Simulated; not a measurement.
# EuP2Mn2, a composed functional: a self-consistent calculation at fixed positions

Program: an electronic-structure code (development build), plane waves with its own PAW datasets. The cell is strained, with displaced atoms. It was generated, and needn't be a real material.

## Input

Lengths are in Å, energies in eV and positions fractional. Keys for the starting density, mixing and convergence are left out.

```yaml
crystal:
  lattice:
    - [2.151991, 3.704144, 0.007481]
    - [-2.117541, 3.684254, -0.010922]
    - [0.031244, -0.003372, 7.222019]
  atoms:
    - { symbol: Eu, position: [0.014298, 0.990764, 0.014391] }
    - { symbol: P, position: [0.33332, 0.342755, 0.255249] }
    - { symbol: P, position: [0.7022, 0.626613, 0.747816] }
    - { symbol: Mn, position: [0.327248, 0.356365, 0.619953] }
    - { symbol: Mn, position: [0.690635, 0.670135, 0.380345] }
kpoints:
  mp_grid: { grid: [5, 5, 3], shift: [0.0, 0.0, 0.0] }
magnetization:
  spin_polarized: false
scf:
  occupations: { method: fermi_dirac }
  lower_state_search: standard
hamiltonian:
  pseudopotentials: { kind: paw }
  xc: { exchange: r2scan, correlation: pbesol }
basis:
  ecutwfc: 500
```

## Result

- Free energy: -18122.2670 eV per cell, -3624.4534 eV per atom (its zero depends on the PAW datasets)
- Energy extrapolated to zero smearing: -18122.1172 eV per cell
- Valence electrons: 57
- k-points at the start of the run: 38
- Spin: not polarised

Electrons near each atom are the smooth valence density's integral over a sphere (radii in Å: Eu 1.40, P 1.39, Mn 1.40). The spheres may overlap, only waves up to 11 Å⁻¹ are summed, and the values aren't ionic charges.

| Atom | Electrons |
|---|---|
| Eu 1 | 14.59 |
| P 2 | 4.51 |
| P 3 | 4.45 |
| Mn 4 | 14.07 |
| Mn 5 | 14.07 |

Long-wave Fourier components of the smooth valence density, as its integral over the cell times exp(-iG·r), in electrons:

| h k l | d, Å | Re | Im |
|---|---|---|---|
| 0 0 1 | 7.222 | -5.62 | -1.34 |
| 1 0 0 | 3.712 | -0.50 | -0.23 |
| 1 1 0 | 3.694 | -3.31 | 1.37 |
| 0 1 0 | 3.682 | -4.81 | 1.38 |
| 0 0 2 | 3.611 | 7.23 | -1.92 |
| 1 0 1 | 3.311 | 26.5 | -2.54 |
| 1 0 -1 | 3.292 | 7.29 | -0.02 |
| 0 1 -1 | 3.291 | 9.90 | 2.21 |
| 1 1 -1 | 3.290 | 27.4 | -2.28 |
| 1 1 1 | 3.288 | 9.83 | -0.73 |
| 0 1 1 | 3.269 | 28.2 | -2.37 |
| 1 0 2 | 2.597 | -8.47 | -1.35 |
| 0 1 -2 | 2.588 | 24.4 | 0.89 |
| 1 1 -2 | 2.583 | -6.95 | 3.49 |

This state isn't known to be the ground state.
